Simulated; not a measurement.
# EuSe2Rb, PBE: a self-consistent calculation at fixed positions

Program: an electronic-structure code (development build), plane waves with its own PAW datasets. The cell is a known structure type with other elements put in, then strained and with its atoms displaced. It was generated, and needn't be a real material.

## Input

Lengths are in Å, energies in eV and positions fractional. Keys for the starting density, mixing and convergence are left out.

```yaml
crystal:
  lattice:
    - [2.038289, 3.647638, 0.004312]
    - [-2.078186, 3.670673, -0.062335]
    - [-1.941642, 1.169283, 7.931909]
  atoms:
    - { symbol: Eu, position: [0.504594, 0.95918, 0.485318] }
    - { symbol: Se, position: [0.215948, 0.534182, 0.674455] }
    - { symbol: Se, position: [0.767571, 0.454452, 0.295866] }
    - { symbol: Rb, position: [0.957037, 0.052791, 0.998513] }
kpoints:
  mp_grid: { grid: [5, 5, 3], shift: [0.5, 0.0, 0.5] }
magnetization:
  spin_polarized: false
scf:
  occupations: { method: fermi_dirac }
  lower_state_search: "off"
hamiltonian:
  pseudopotentials: { kind: paw }
  xc: pbe
basis:
  ecutwfc: 420
```

## Result

- Free energy: -22971.7256 eV per cell, -5742.9314 eV per atom (its zero depends on the PAW datasets)
- Energy extrapolated to zero smearing: -22971.3178 eV per cell
- Valence electrons: 58
- k-points at the start of the run: 38
- Spin: not polarised

Electrons near each atom are the smooth valence density's integral over a sphere (radii in Å: Eu 1.40, Se 1.40, Rb 1.40). The spheres may overlap, only waves up to 11 Å⁻¹ are summed, and the values aren't ionic charges.

| Atom | Electrons |
|---|---|
| Eu 1 | 14.80 |
| Se 2 | 15.12 |
| Se 3 | 15.16 |
| Rb 4 | 7.47 |

Long-wave Fourier components of the smooth valence density, as its integral over the cell times exp(-iG·r), in electrons:

| h k l | d, Å | Re | Im |
|---|---|---|---|
| 0 0 1 | 7.971 | -18.7 | -2.38 |
| 0 0 2 | 3.986 | -1.06 | -1.16 |
| 1 1 0 | 3.625 | -3.53 | -2.65 |
| 0 1 1 | 3.545 | -2.34 | -4.93 |
| 1 0 0 | 3.542 | -2.16 | 1.88 |
| 0 1 0 | 3.484 | -8.04 | 0.32 |
| 1 1 1 | 3.483 | -7.34 | -0.96 |
| 1 0 -1 | 3.403 | -7.81 | 0.91 |
| 1 1 -1 | 3.142 | 34.5 | 0.91 |
| 1 0 1 | 3.092 | 32.9 | 4.59 |
| 0 1 2 | 3.039 | 31.6 | 7.08 |
| 0 1 -1 | 2.928 | 7.21 | -3.66 |
| 1 1 2 | 2.885 | 8.27 | -0.29 |
| 1 0 -2 | 2.834 | 6.60 | 1.30 |

This state isn't known to be the ground state.
